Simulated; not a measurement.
# Eu4S8Si2, PBE: a self-consistent calculation at fixed positions

Program: an electronic-structure code (development build), plane waves with its own PAW datasets. The cell matches entry 1531335 of the Crystallography Open Database, at 1.022 times its volume per atom.

## Input

Lengths are in Å, energies in eV and positions fractional. Keys for the starting density, mixing and convergence are left out.

```yaml
crystal:
  lattice:
    - [6.56396335, 0.0, 0.0]
    - [0.0, 6.6428264, 0.0]
    - [-2.6181422, 0.0, 7.85348992]
  atoms:
    - { symbol: Eu, position: [0.78518, 0.25, 0.45238], spin: 7.0 }
    - { symbol: Eu, position: [0.21482, 0.75, 0.54762], spin: 7.0 }
    - { symbol: S, position: [0.0053, 0.0, 0.2361] }
    - { symbol: S, position: [0.9947, 0.5, 0.7639] }
    - { symbol: S, position: [0.9947, 0.0, 0.7639] }
    - { symbol: S, position: [0.0053, 0.5, 0.2361] }
    - { symbol: S, position: [0.4166, 0.25, 0.1353] }
    - { symbol: S, position: [0.5834, 0.75, 0.8647] }
    - { symbol: Eu, position: [0.72205, 0.25, 0.92783], spin: 7.0 }
    - { symbol: Eu, position: [0.27795, 0.75, 0.07217], spin: 7.0 }
    - { symbol: S, position: [0.3853, 0.25, 0.5625] }
    - { symbol: S, position: [0.6147, 0.75, 0.4375] }
    - { symbol: Si, position: [0.2187, 0.25, 0.2964] }
    - { symbol: Si, position: [0.7813, 0.75, 0.7036] }
kpoints:
  mp_grid: { grid: [3, 3, 3], shift: [0.5, 0.5, 0.0] }
magnetization:
  spin_polarized: true
scf:
  occupations: { method: gaussian, width: 0.0222 }
  lower_state_search: "off"
hamiltonian:
  pseudopotentials: { kind: paw }
  xc: pbe
basis:
  ecutwfc: 420
```

## Result

- Free energy: -43575.5316 eV per cell, -3112.5380 eV per atom (its zero depends on the PAW datasets)
- Energy extrapolated to zero smearing: -43575.5316 eV per cell
- Valence electrons: 124
- k-points at the start of the run: 10
- Spin: collinear
- Total spin moment of the cell: about 28.0 μB

Electrons near each atom are the smooth valence density's integral over a sphere (radii in Å: Eu 1.40, S 1.32, Si 1.40). The spheres may overlap, only waves up to 11 Å⁻¹ are summed, and the values aren't ionic charges. The spin moments are the program's own, from other spheres that don't overlap.

| Atom | Electrons | Spin moment, μB |
|---|---|---|
| Eu 1 | 14.78 | 6.81 |
| Eu 2 | 14.78 | 6.81 |
| S 3 | 5.47 | -0.02 |
| S 4 | 5.47 | -0.02 |
| S 5 | 5.47 | -0.02 |
| S 6 | 5.47 | -0.02 |
| S 7 | 5.43 | -0.01 |
| S 8 | 5.43 | -0.01 |
| Eu 9 | 14.76 | 6.86 |
| Eu 10 | 14.76 | 6.86 |
| S 11 | 5.42 | -0.01 |
| S 12 | 5.42 | -0.01 |
| Si 13 | 4.14 | 0.01 |
| Si 14 | 4.14 | 0.01 |

Long-wave Fourier components of the smooth valence density, as its integral over the cell times exp(-iG·r), in electrons:

| h k l | d, Å | Re | Im |
|---|---|---|---|
| 0 0 1 | 7.854 | -4.64 | 0.00 |
| 1 0 0 | 6.227 | 6.30 | 0.00 |
| 1 0 -1 | 5.865 | 3.41 | 0.00 |
| 0 1 1 | 5.072 | -4.31 | 0.00 |
| 0 1 -1 | 5.072 | 4.31 | 0.00 |
| 1 1 0 | 4.543 | 36.0 | 0.00 |
| 1 -1 0 | 4.543 | -36.0 | 0.00 |
| 1 1 -1 | 4.397 | 3.51 | 0.00 |
| 1 -1 -1 | 4.397 | -3.51 | 0.00 |
| 1 0 1 | 4.266 | -15.6 | 0.00 |
| 1 0 -2 | 3.929 | 19.9 | 0.00 |
| 0 0 2 | 3.927 | 20.6 | 0.00 |
| 1 1 1 | 3.590 | 0.52 | 0.00 |
| 1 -1 1 | 3.590 | -0.52 | 0.00 |

This state isn't known to be the ground state.
